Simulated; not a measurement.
# Sn2B2O2H10, a composed functional: a self-consistent calculation at fixed positions

Program: an electronic-structure code (development build), plane waves with its own PAW datasets. The cell is a known structure type with other elements put in, then strained and with its atoms displaced. It was generated, and needn't be a real material.

## Input

Lengths are in Å, energies in eV and positions fractional. Keys for the starting density, mixing and convergence are left out.

```yaml
crystal:
  lattice:
    - [3.402972, 2.966011, -0.041782]
    - [3.380735, -2.940846, -0.037268]
    - [0.097784, 0.006319, -8.305542]
  atoms:
    - { symbol: Sn, position: [0.629479, 0.3541, 0.157925] }
    - { symbol: Sn, position: [0.341926, 0.635247, 0.668253] }
    - { symbol: B, position: [0.871283, 0.168264, 0.972208] }
    - { symbol: B, position: [0.152299, 0.853522, 0.476749] }
    - { symbol: O, position: [0.094489, 0.906837, 0.050823] }
    - { symbol: O, position: [0.894809, 0.094276, 0.550027] }
    - { symbol: H, position: [0.979203, 0.321199, 0.905704] }
    - { symbol: H, position: [0.05202, 0.683127, 0.425631] }
    - { symbol: H, position: [0.671535, 0.010026, 0.908158] }
    - { symbol: H, position: [0.303147, 0.967965, 0.397719] }
    - { symbol: H, position: [0.195313, 0.773727, 0.950976] }
    - { symbol: H, position: [0.796233, 0.197281, 0.455454] }
    - { symbol: H, position: [0.996936, 0.732259, 0.115661] }
    - { symbol: H, position: [0.014409, 0.273109, 0.622879] }
    - { symbol: H, position: [0.244743, 0.994332, 0.116497] }
    - { symbol: H, position: [0.744389, 0.007299, 0.610618] }
kpoints:
  mp_grid: { grid: [4, 4, 2], shift: [0.0, 0.0, 0.0] }
magnetization:
  spin_polarized: false
scf:
  occupations: { method: fermi_dirac, width: 0.0252 }
  lower_state_search: "off"
hamiltonian:
  pseudopotentials: { kind: paw }
  xc:
    exchange: { pbe: { weight: 1.0, kappa: 1.292, mu: 0.2329 } }
    correlation: pbe
basis:
  ecutwfc: 420
```

## Result

- Free energy: -13688.0511 eV per cell, -855.5032 eV per atom (its zero depends on the PAW datasets)
- Energy extrapolated to zero smearing: -13688.0450 eV per cell
- Valence electrons: 56
- k-points at the start of the run: 20
- Spin: not polarised

Electrons near each atom are the smooth valence density's integral over a sphere (radii in Å: Sn 1.40, B 1.15, O 0.95, H 0.66). The spheres may overlap, only waves up to 11 Å⁻¹ are summed, and the values aren't ionic charges.

| Atom | Electrons |
|---|---|
| Sn 1 | 12.41 |
| Sn 2 | 12.40 |
| B 3 | 3.80 |
| B 4 | 4.02 |
| O 5 | 6.08 |
| O 6 | 6.12 |
| H 7 | 0.93 |
| H 8 | 0.94 |
| H 9 | 0.70 |
| H 10 | 0.87 |
| H 11 | 0.79 |
| H 12 | 0.99 |
| H 13 | 0.79 |
| H 14 | 0.64 |
| H 15 | 0.95 |
| H 16 | 1.05 |

Long-wave Fourier components of the smooth valence density, as its integral over the cell times exp(-iG·r), in electrons:

| h k l | d, Å | Re | Im |
|---|---|---|---|
| 0 0 1 | 8.304 | 0.65 | 0.59 |
| 1 0 0 | 4.471 | 0.61 | -1.48 |
| 0 1 0 | 4.438 | -0.31 | -0.53 |
| 0 0 2 | 4.152 | 5.07 | -21.5 |
| 1 0 1 | 3.964 | 8.86 | 6.26 |
| 0 1 1 | 3.937 | -9.77 | -6.22 |
| 1 0 -1 | 3.910 | -10.3 | 4.03 |
| 0 1 -1 | 3.891 | 8.87 | -4.49 |
| 1 1 0 | 3.391 | 30.5 | 2.09 |
| 1 1 1 | 3.165 | -0.15 | -0.80 |
| 1 1 -1 | 3.114 | 0.58 | -0.79 |
| 1 0 2 | 3.068 | 12.8 | 6.48 |
| 0 1 2 | 3.054 | 12.0 | 5.11 |
| 1 0 -2 | 3.018 | 13.0 | -3.86 |

This state isn't known to be the ground state.
